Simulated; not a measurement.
# Pr2Ru2K2O5, PBE: a self-consistent calculation at fixed positions

Program: an electronic-structure code (development build), plane waves with its own PAW datasets. The cell is a crystal's, with a point defect. It was generated, and needn't be a real material.

## Input

Lengths are in Å, energies in eV and positions fractional. Keys for the starting density, mixing and convergence are left out.

```yaml
crystal:
  lattice:
    - [-0.0383, 3.764443, 0.081559]
    - [7.019115, -1.946394, -0.168988]
    - [2.176747, -0.165619, -7.355152]
  atoms:
    - { symbol: Pr, position: [0.658978, 0.304418, 0.921676] }
    - { symbol: Pr, position: [0.357261, 0.703995, 0.082874] }
    - { symbol: Ru, position: [0.018977, 0.01403, 0.221092] }
    - { symbol: Ru, position: [0.004161, 0.986243, 0.782734] }
    - { symbol: K, position: [0.361788, 0.716344, 0.565359] }
    - { symbol: K, position: [0.641659, 0.290763, 0.440104] }
    - { symbol: O, position: [0.175542, 0.333615, 0.135129] }
    - { symbol: O, position: [0.484107, 0.988553, 0.808133] }
    - { symbol: O, position: [0.50409, 0.01459, 0.193646] }
    - { symbol: O, position: [0.150721, 0.302193, 0.720022] }
    - { symbol: O, position: [0.846316, 0.700416, 0.276996] }
kpoints:
  mp_grid: { grid: [5, 3, 3], shift: [0.0, 0.0, 0.0] }
magnetization:
  spin_polarized: false
scf:
  occupations: { method: fermi_dirac }
  lower_state_search: "off"
hamiltonian:
  pseudopotentials: { kind: paw }
  xc: pbe
basis:
  ecutwfc: 420
```

## Result

- Free energy: -31543.3133 eV per cell, -2867.5739 eV per atom (its zero depends on the PAW datasets)
- Energy extrapolated to zero smearing: -31542.8794 eV per cell
- Valence electrons: 106
- k-points at the start of the run: 23
- Spin: not polarised

Electrons near each atom are the smooth valence density's integral over a sphere (radii in Å: Pr 1.40, Ru 1.40, K 1.40, O 0.95). The spheres may overlap, only waves up to 11 Å⁻¹ are summed, and the values aren't ionic charges.

| Atom | Electrons |
|---|---|
| Pr 1 | 10.43 |
| Pr 2 | 10.46 |
| Ru 3 | 15.60 |
| Ru 4 | 15.55 |
| K 5 | 7.89 |
| K 6 | 7.88 |
| O 7 | 5.60 |
| O 8 | 5.80 |
| O 9 | 5.80 |
| O 10 | 5.61 |
| O 11 | 5.63 |

Long-wave Fourier components of the smooth valence density, as its integral over the cell times exp(-iG·r), in electrons:

| h k l | d, Å | Re | Im |
|---|---|---|---|
| 0 0 1 | 7.309 | 16.0 | -4.41 |
| 0 1 0 | 6.676 | 23.2 | -4.73 |
| 0 1 1 | 5.890 | 13.0 | -1.15 |
| 0 1 -1 | 4.324 | -0.76 | -4.62 |
| 0 1 2 | 3.710 | -18.2 | 2.88 |
| 0 0 2 | 3.655 | -21.9 | -4.96 |
| 1 -1 0 | 3.627 | 5.98 | 2.27 |
| 1 0 0 | 3.615 | 5.01 | -5.78 |
| 0 2 1 | 3.454 | -2.67 | 4.63 |
| 1 -1 -1 | 3.418 | 3.16 | 4.64 |
| 0 2 0 | 3.338 | -0.51 | 5.16 |
| 1 0 1 | 3.295 | 3.51 | -4.01 |
| 1 0 -1 | 3.188 | -1.16 | -1.60 |
| 1 -1 1 | 3.102 | -1.29 | 0.01 |

This state isn't known to be the ground state.
